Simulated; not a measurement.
# TeBe, r2SCAN: a self-consistent calculation at fixed positions

Program: an electronic-structure code (development build), plane waves with its own PAW datasets. The cell is a known structure type with other elements put in, then strained and with its atoms displaced. It was generated, and needn't be a real material.

## Input

Lengths are in Å, energies in eV and positions fractional. Keys for the starting density, mixing and convergence are left out.

```yaml
crystal:
  lattice:
    - [0.119079, 2.71343, 2.906333]
    - [2.937702, 0.017748, 3.007664]
    - [2.925153, 2.802212, 0.030297]
  atoms:
    - { symbol: Te, position: [0.263748, 0.250233, 0.257005] }
    - { symbol: Be, position: [0.004322, 0.999544, 0.981889] }
kpoints:
  mp_grid: { grid: [6, 5, 5], shift: [0.0, 0.5, 0.5] }
magnetization:
  spin_polarized: false
scf:
  occupations: { method: fermi_dirac, width: 0.0117 }
  lower_state_search: "off"
hamiltonian:
  pseudopotentials: { kind: paw }
  xc: r2scan
basis:
  ecutwfc: 500
```

## Result

- Free energy: -7088.9800 eV per cell, -3544.4900 eV per atom (its zero depends on the PAW datasets)
- Energy extrapolated to zero smearing: -7088.9800 eV per cell
- Valence electrons: 18
- k-points at the start of the run: 76
- Spin: not polarised

Electrons near each atom are the smooth valence density's integral over a sphere (radii in Å: Te 1.40, Be 1.31). The spheres may overlap, only waves up to 11 Å⁻¹ are summed, and the values aren't ionic charges.

| Atom | Electrons |
|---|---|
| Te 1 | 14.29 |
| Be 2 | 1.82 |

Long-wave Fourier components of the smooth valence density, as its integral over the cell times exp(-iG·r), in electrons:

| h k l | d, Å | Re | Im |
|---|---|---|---|
| 1 1 1 | 3.354 | 2.04 | 10.3 |
| 0 1 0 | 3.323 | 0.66 | -10.3 |
| 0 0 1 | 3.313 | 0.22 | -10.2 |
| 1 0 0 | 3.174 | -0.25 | -9.84 |
| 1 1 0 | 2.939 | -8.74 | 0.82 |
| 0 1 1 | 2.868 | -8.59 | 0.45 |
| 1 0 1 | 2.747 | -8.21 | 1.18 |
| 1 2 1 | 2.102 | 6.39 | -0.82 |
| 0 1 -1 | 2.034 | 6.10 | 0.25 |
| 1 1 2 | 2.023 | 6.01 | -1.03 |
| 1 0 -1 | 2.007 | 5.95 | -0.23 |
| 2 1 1 | 1.981 | 5.77 | -1.23 |
| 1 -1 0 | 1.946 | 5.71 | -0.46 |
| 1 2 0 | 1.786 | 0.35 | 5.02 |

This state isn't known to be the ground state.
